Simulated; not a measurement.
# NiF6O2, BLYP +U: a self-consistent calculation at fixed positions

Program: an electronic-structure code (development build), plane waves with its own PAW datasets. The cell is a known structure type with other elements put in, then strained and with its atoms displaced. It was generated, and needn't be a real material.

## Input

Lengths are in Å, energies in eV and positions fractional. Keys for the starting density, mixing and convergence are left out.

```yaml
crystal:
  lattice:
    - [4.692616, 0.068964, 0.014839]
    - [1.069908, 5.036996, 0.054444]
    - [0.057135, 1.077387, 4.977472]
  atoms:
    - { symbol: Ni, position: [0.008297, 0.999019, 0.005881] }
    - { symbol: F, position: [0.089676, 0.235093, 0.682373] }
    - { symbol: F, position: [0.914546, 0.779228, 0.304867] }
    - { symbol: O, position: [0.541705, 0.563665, 0.565047] }
    - { symbol: O, position: [0.464353, 0.42636, 0.43998] }
    - { symbol: F, position: [0.232676, 0.693264, 0.90514] }
    - { symbol: F, position: [0.76997, 0.328131, 0.092651] }
    - { symbol: F, position: [0.290694, 0.061971, 0.181489] }
    - { symbol: F, position: [0.703973, 0.953021, 0.820425] }
kpoints:
  mp_grid: { grid: [4, 4, 4], shift: [0.0, 0.5, 0.5] }
magnetization:
  spin_polarized: true
scf:
  occupations: { method: fermi_dirac }
hamiltonian:
  pseudopotentials: { kind: paw }
  xc: blyp
  hubbard:
    projectors: all-electron-ortho-atomic
    sites: [{ species: Ni, l: d, u_eff: 4.31 }]
    double_counting: amf
total_charge: 1
basis:
  ecutwfc: 420
```

## Result

- Free energy: -11838.0937 eV per cell, -1315.3437 eV per atom (its zero depends on the PAW datasets)
- Energy extrapolated to zero smearing: -11837.9564 eV per cell
- Valence electrons: 71
- k-points at the start of the run: 32
- Spin: collinear
- Total spin moment of the cell: about 1.0 μB

Electrons near each atom are the smooth valence density's integral over a sphere (radii in Å: Ni 1.38, F 0.96, O 0.95). The spheres may overlap, only waves up to 11 Å⁻¹ are summed, and the values aren't ionic charges. The spin moments are the program's own, from other spheres that don't overlap.

| Atom | Electrons | Spin moment, μB |
|---|---|---|
| Ni 1 | 18.83 | -0.07 |
| F 2 | 6.46 | 0.31 |
| F 3 | 6.52 | 0.22 |
| O 4 | 5.80 | -0.24 |
| O 5 | 5.80 | -0.23 |
| F 6 | 6.48 | 0.25 |
| F 7 | 6.44 | 0.32 |
| F 8 | 6.53 | 0.30 |
| F 9 | 6.48 | 0.36 |

Eigenvalues of the Hubbard occupation matrices (spin up; spin down):

- Ni 1 3d: 0.42 0.43 1.00 1.00 1.00; 0.49 0.51 0.96 0.98 0.99

Long-wave Fourier components of the smooth valence density, as its integral over the cell times exp(-iG·r), in electrons:

| h k l | d, Å | Re | Im |
|---|---|---|---|
| 0 0 1 | 4.966 | 17.4 | -0.59 |
| 0 1 0 | 4.896 | 14.9 | -0.46 |
| 1 0 0 | 4.573 | 14.5 | -0.83 |
| 0 1 1 | 3.951 | 22.2 | 0.14 |
| 1 1 0 | 3.792 | 20.0 | -0.84 |
| 1 0 -1 | 3.421 | 16.8 | 0.52 |
| 1 0 1 | 3.310 | 18.5 | -1.56 |
| 1 1 1 | 3.248 | 14.5 | -1.23 |
| 0 1 -1 | 3.155 | 20.5 | 1.44 |
| 1 -1 0 | 3.022 | 18.5 | -1.53 |
| 1 1 -1 | 2.824 | 13.5 | -0.59 |
| 1 -1 -1 | 2.785 | 14.3 | 0.25 |
| 0 0 2 | 2.483 | 7.57 | -1.46 |
| 0 2 0 | 2.448 | 8.34 | 1.39 |

This state isn't known to be the ground state.
